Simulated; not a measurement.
# ThPd2Ge2, a composed functional: a self-consistent calculation at fixed positions

Program: an electronic-structure code (development build), plane waves with its own PAW datasets. The cell is strained, with displaced atoms. It was generated, and needn't be a real material.

## Input

Lengths are in Å, energies in eV and positions fractional. Keys for the starting density, mixing and convergence are left out.

```yaml
crystal:
  lattice:
    - [-0.021083, 4.400239, 0.000711]
    - [4.393969, -0.021083, 0.003074]
    - [2.182827, 2.188742, -5.148966]
  atoms:
    - { symbol: Th, position: [0.983257, 0.047305, 0.967148] }
    - { symbol: Pd, position: [0.695003, 0.29127, 0.493171] }
    - { symbol: Pd, position: [0.301504, 0.796821, 0.457081] }
    - { symbol: Ge, position: [0.314338, 0.333347, 0.280533] }
    - { symbol: Ge, position: [0.635635, 0.647141, 0.819204] }
kpoints:
  mp_grid: { grid: [5, 5, 4], shift: [0.0, 0.5, 0.5] }
magnetization:
  spin_polarized: false
scf:
  occupations: { method: fermi_dirac }
  lower_state_search: "off"
hamiltonian:
  pseudopotentials: { kind: paw }
  xc: { exchange: r2scan, correlation: pbesol }
basis:
  ecutwfc: 500
```

## Result

- Free energy: -35867.7095 eV per cell, -7173.5419 eV per atom (its zero depends on the PAW datasets)
- Energy extrapolated to zero smearing: -35867.6631 eV per cell
- Valence electrons: 76
- k-points at the start of the run: 50
- Spin: not polarised

Electrons near each atom are the smooth valence density's integral over a sphere (radii in Å: Th 1.40, Pd 1.40, Ge 1.40). The spheres may overlap, only waves up to 11 Å⁻¹ are summed, and the values aren't ionic charges.

| Atom | Electrons |
|---|---|
| Th 1 | 8.42 |
| Pd 2 | 17.42 |
| Pd 3 | 17.52 |
| Ge 4 | 13.53 |
| Ge 5 | 13.15 |

Long-wave Fourier components of the smooth valence density, as its integral over the cell times exp(-iG·r), in electrons:

| h k l | d, Å | Re | Im |
|---|---|---|---|
| 0 0 1 | 5.151 | -19.8 | -4.05 |
| 1 0 0 | 4.047 | -15.0 | -1.24 |
| 1 0 1 | 4.046 | -8.18 | 6.06 |
| 0 1 0 | 4.044 | -6.06 | -2.63 |
| 0 1 1 | 4.040 | -10.7 | 4.11 |
| 1 -1 0 | 3.124 | 1.43 | -3.07 |
| 1 1 1 | 3.094 | -2.47 | 1.01 |
| 1 0 -1 | 2.708 | 24.7 | 4.79 |
| 0 1 -1 | 2.708 | 12.9 | 4.85 |
| 1 0 2 | 2.707 | 5.39 | -1.81 |
| 0 1 2 | 2.704 | 3.55 | -3.06 |
| 1 -1 1 | 2.672 | 23.6 | 10.0 |
| 1 -1 -1 | 2.670 | 23.4 | 3.78 |
| 1 1 0 | 2.654 | 14.5 | -7.34 |

This state isn't known to be the ground state.
